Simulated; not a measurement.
# VO2Cu2, PBE0: a self-consistent calculation at fixed positions

Program: an electronic-structure code (development build), plane waves with its own PAW datasets. The cell is a known structure type with other elements put in, at an estimated volume. It was generated, and needn't be a real material.

## Input

Lengths are in Å, energies in eV and positions fractional. Keys for the starting density, mixing and convergence are left out.

```yaml
crystal:
  lattice:
    - [0.0, 2.757335, 0.0]
    - [4.175583, 0.0, 0.0]
    - [2.087792, 1.378667, -4.536388]
  atoms:
    - { symbol: V, position: [0.0, 0.0, 0.0], spin: 2.0 }
    - { symbol: O, position: [0.3627, 0.8627, 0.2746] }
    - { symbol: O, position: [0.6373, 0.1373, 0.7254] }
    - { symbol: Cu, position: [0.35758, 0.35758, 0.28484], spin: 1.0 }
    - { symbol: Cu, position: [0.64242, 0.64242, 0.71516], spin: 1.0 }
kpoints:
  mp_grid: { grid: [7, 5, 4], shift: [0, 0, 0] }
magnetization:
  spin_polarized: true
scf:
  occupations: { method: fermi_dirac }
hamiltonian:
  pseudopotentials: { kind: paw }
  xc: pbe0
basis:
  ecutwfc: 420
```

## Result

- Free energy: -17294.0306 eV per cell, -3458.8061 eV per atom (its zero depends on the PAW datasets)
- Energy extrapolated to zero smearing: -17294.0256 eV per cell
- Valence electrons: 63
- k-points at the start of the run: 71
- Spin: collinear
- Total spin moment of the cell: about 2.1 μB

Electrons near each atom are the smooth valence density's integral over a sphere (radii in Å: V 1.40, O 0.95, Cu 1.40). The spheres may overlap, only waves up to 11 Å⁻¹ are summed, and the values aren't ionic charges. The spin moments are the program's own, from other spheres that don't overlap.

| Atom | Electrons | Spin moment, μB |
|---|---|---|
| V 1 | 13.63 | 1.41 |
| O 2 | 5.84 | 0.03 |
| O 3 | 5.84 | 0.03 |
| Cu 4 | 18.60 | 0.04 |
| Cu 5 | 18.60 | 0.04 |

Long-wave Fourier components of the smooth valence density, as its integral over the cell times exp(-iG·r), in electrons:

| h k l | d, Å | Re | Im |
|---|---|---|---|
| 0 0 1 | 4.536 | 1.60 | 0.00 |
| 0 1 0 | 3.793 | -3.93 | 0.00 |
| 0 1 1 | 3.793 | -3.95 | 0.00 |
| 1 0 0 | 2.638 | -15.0 | 0.00 |
| 1 0 1 | 2.638 | -15.0 | 0.00 |
| 0 1 -1 | 2.449 | 24.1 | 0.00 |
| 0 1 2 | 2.449 | 24.1 | 0.00 |
| 1 1 1 | 2.301 | 24.8 | 0.00 |
| 1 -1 0 | 2.301 | 24.8 | 0.00 |
| 0 0 2 | 2.268 | -22.9 | 0.00 |
| 0 2 1 | 2.088 | 36.3 | 0.00 |
| 1 1 0 | 2.052 | 1.83 | 0.00 |
| 1 1 2 | 2.052 | 1.78 | 0.00 |
| 1 -1 1 | 2.052 | 1.83 | 0.00 |

This state isn't known to be the ground state. A hybrid can settle in a wrong state on a partly filled d or f shell, so these values are doubtful.
